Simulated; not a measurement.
# Bi2O9PbNb2Hg, a composed functional: a self-consistent calculation at fixed positions

Program: an electronic-structure code (development build), plane waves with its own PAW datasets. The cell is a crystal's, with a point defect. It was generated, and needn't be a real material.

## Input

Lengths are in Å, energies in eV and positions fractional. Keys for the starting density, mixing and convergence are left out.

```yaml
crystal:
  lattice:
    - [-2.848137, 2.853096, 0.114048]
    - [2.731966, 0.413163, 13.067273]
    - [2.866547, 2.871469, 0.060107]
  atoms:
    - { symbol: Bi, position: [0.196231, 0.39579, 0.823788] }
    - { symbol: Bi, position: [0.765115, 0.595825, 0.180196] }
    - { symbol: O, position: [0.241006, 0.500326, 0.278216] }
    - { symbol: O, position: [0.491645, 0.995245, 0.483941] }
    - { symbol: Pb, position: [0.001212, 0.995821, 0.988252] }
    - { symbol: O, position: [0.092738, 0.172565, 0.419441] }
    - { symbol: O, position: [0.449293, 0.818523, 0.074712] }
    - { symbol: Nb, position: [0.396231, 0.835611, 0.614089] }
    - { symbol: Nb, position: [0.569102, 0.167707, 0.435903] }
    - { symbol: O, position: [0.299628, 0.643229, 0.674278] }
    - { symbol: O, position: [0.66123, 0.348493, 0.342705] }
    - { symbol: O, position: [0.892516, 0.814363, 0.597811] }
    - { symbol: O, position: [0.567458, 0.174362, 0.908309] }
    - { symbol: O, position: [0.749931, 0.508835, 0.785631] }
    - { symbol: Hg, position: [0.856497, 0.823115, 0.087708] }
kpoints:
  mp_grid: { grid: [5, 2, 5], shift: [0.0, 0.0, 0.0] }
magnetization:
  spin_polarized: false
scf:
  occupations: { method: gaussian, width: 0.1759 }
  lower_state_search: "off"
hamiltonian:
  pseudopotentials: { kind: paw }
  xc:
    exchange: { pbe: { weight: 1.0, kappa: 0.506, mu: 0.171 } }
    correlation: { pbe: { weight: 1.0, beta: 0.0807 } }
total_charge: 2
basis:
  ecutwfc: 420
```

## Result

- Free energy: -64189.1023 eV per cell, -4279.2735 eV per atom (its zero depends on the PAW datasets)
- Energy extrapolated to zero smearing: -64189.0439 eV per cell
- Valence electrons: 142
- k-points at the start of the run: 26
- Spin: not polarised

Electrons near each atom are the smooth valence density's integral over a sphere (radii in Å: Bi 1.40, O 0.95, Pb 1.40, Nb 1.40, Hg 1.40). The spheres may overlap, only waves up to 11 Å⁻¹ are summed, and the values aren't ionic charges.

| Atom | Electrons |
|---|---|
| Bi 1 | 12.30 |
| Bi 2 | 12.52 |
| O 3 | 5.47 |
| O 4 | 5.54 |
| Pb 5 | 12.01 |
| O 6 | 5.62 |
| O 7 | 6.18 |
| Nb 8 | 11.82 |
| Nb 9 | 11.39 |
| O 10 | 5.29 |
| O 11 | 5.33 |
| O 12 | 5.82 |
| O 13 | 5.61 |
| O 14 | 5.50 |
| Hg 15 | 20.25 |

Long-wave Fourier components of the smooth valence density, as its integral over the cell times exp(-iG·r), in electrons:

| h k l | d, Å | Re | Im |
|---|---|---|---|
| 0 1 0 | 13.074 | 8.37 | 17.6 |
| 0 2 0 | 6.537 | -2.18 | 13.8 |
| 0 3 0 | 4.358 | -32.5 | -0.77 |
| 0 1 1 | 4.026 | 1.01 | 11.8 |
| 1 0 0 | 4.014 | -1.77 | 10.6 |
| 0 0 1 | 3.990 | 6.74 | -4.23 |
| 1 -1 0 | 3.946 | 8.71 | -4.45 |
| 1 1 0 | 3.737 | -9.37 | 12.0 |
| 0 2 1 | 3.720 | -1.62 | 13.8 |
| 0 1 -1 | 3.636 | -2.97 | 14.2 |
| 1 -2 0 | 3.579 | 2.77 | -14.7 |
| 1 2 0 | 3.282 | 12.2 | 1.69 |
| 0 4 0 | 3.268 | -14.9 | -14.7 |
| 0 3 1 | 3.252 | 11.3 | 3.30 |

This state isn't known to be the ground state.
